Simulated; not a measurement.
# CoO3Ca2, PBEsol +U: a self-consistent calculation at fixed positions

Program: an electronic-structure code (development build), plane waves with its own PAW datasets. The cell is strained, with displaced atoms. It was generated, and needn't be a real material.

## Input

Lengths are in Å, energies in eV and positions fractional. Keys for the starting density, mixing and convergence are left out.

```yaml
crystal:
  lattice:
    - [2.504124, 2.352395, 0.003281]
    - [2.498833, -2.346784, -0.005309]
    - [1.593571, -0.018446, -11.10957]
  atoms:
    - { symbol: Co, position: [0.674686, 0.724894, 0.474379], spin: 3.0 }
    - { symbol: O, position: [0.240348, 0.175919, 0.502805] }
    - { symbol: O, position: [0.78199, 0.841964, 0.329843] }
    - { symbol: Ca, position: [0.336787, 0.299213, 0.257029] }
    - { symbol: Ca, position: [0.160963, 0.175686, 0.715685] }
    - { symbol: O, position: [0.715406, 0.701381, 0.663037] }
kpoints:
  mp_grid: { grid: [5, 5, 2], shift: [0.0, 0.0, 0.0] }
magnetization:
  spin_polarized: true
scf:
  occupations: { method: fermi_dirac }
hamiltonian:
  pseudopotentials: { kind: paw }
  xc: pbesol
  hubbard:
    projectors: all-electron-ortho-atomic
    sites:
      - { species: Co, l: d, u_eff: 3.87 }
      - { species: O, l: p, u_eff: 5.32 }
    v: [{ species: [Co, O], l: [d, p], v: 1.27, r_cut: 1.967 }]
basis:
  ecutwfc: 420
```

## Result

- Free energy: -10357.8908 eV per cell, -1726.3151 eV per atom (its zero depends on the PAW datasets)
- Energy extrapolated to zero smearing: -10357.8559 eV per cell
- Valence electrons: 55
- k-points at the start of the run: 26
- Spin: collinear
- Total spin moment of the cell: about 3.5 μB

Electrons near each atom are the smooth valence density's integral over a sphere (radii in Å: Co 1.39, O 0.95, Ca 1.40). The spheres may overlap, only waves up to 11 Å⁻¹ are summed, and the values aren't ionic charges. The spin moments are the program's own, from other spheres that don't overlap.

| Atom | Electrons | Spin moment, μB |
|---|---|---|
| Co 1 | 16.83 | 2.53 |
| O 2 | 5.58 | 0.30 |
| O 3 | 5.84 | 0.17 |
| Ca 4 | 8.39 | -0.01 |
| Ca 5 | 8.46 | 0.00 |
| O 6 | 5.64 | 0.07 |

Long-wave Fourier components of the smooth valence density, as its integral over the cell times exp(-iG·r), in electrons:

| h k l | d, Å | Re | Im |
|---|---|---|---|
| 0 0 1 | 11.109 | -30.7 | -2.80 |
| 0 0 2 | 5.554 | -0.77 | 1.50 |
| 0 0 3 | 3.703 | -1.66 | -4.20 |
| 1 0 0 | 3.413 | -5.65 | 5.90 |
| 0 1 0 | 3.404 | 2.29 | 5.97 |
| 1 0 1 | 3.354 | 6.92 | -4.38 |
| 0 1 1 | 3.350 | -0.02 | -9.89 |
| 1 0 -1 | 3.179 | 3.10 | -14.9 |
| 0 1 -1 | 3.167 | -2.39 | -12.0 |
| 0 1 2 | 3.042 | -6.07 | 14.7 |
| 1 0 2 | 3.041 | -9.93 | 8.72 |
| 1 0 -2 | 2.792 | 0.06 | 11.5 |
| 0 1 -2 | 2.780 | 3.68 | 11.2 |
| 0 0 4 | 2.777 | 18.3 | 9.61 |

This state isn't known to be the ground state.
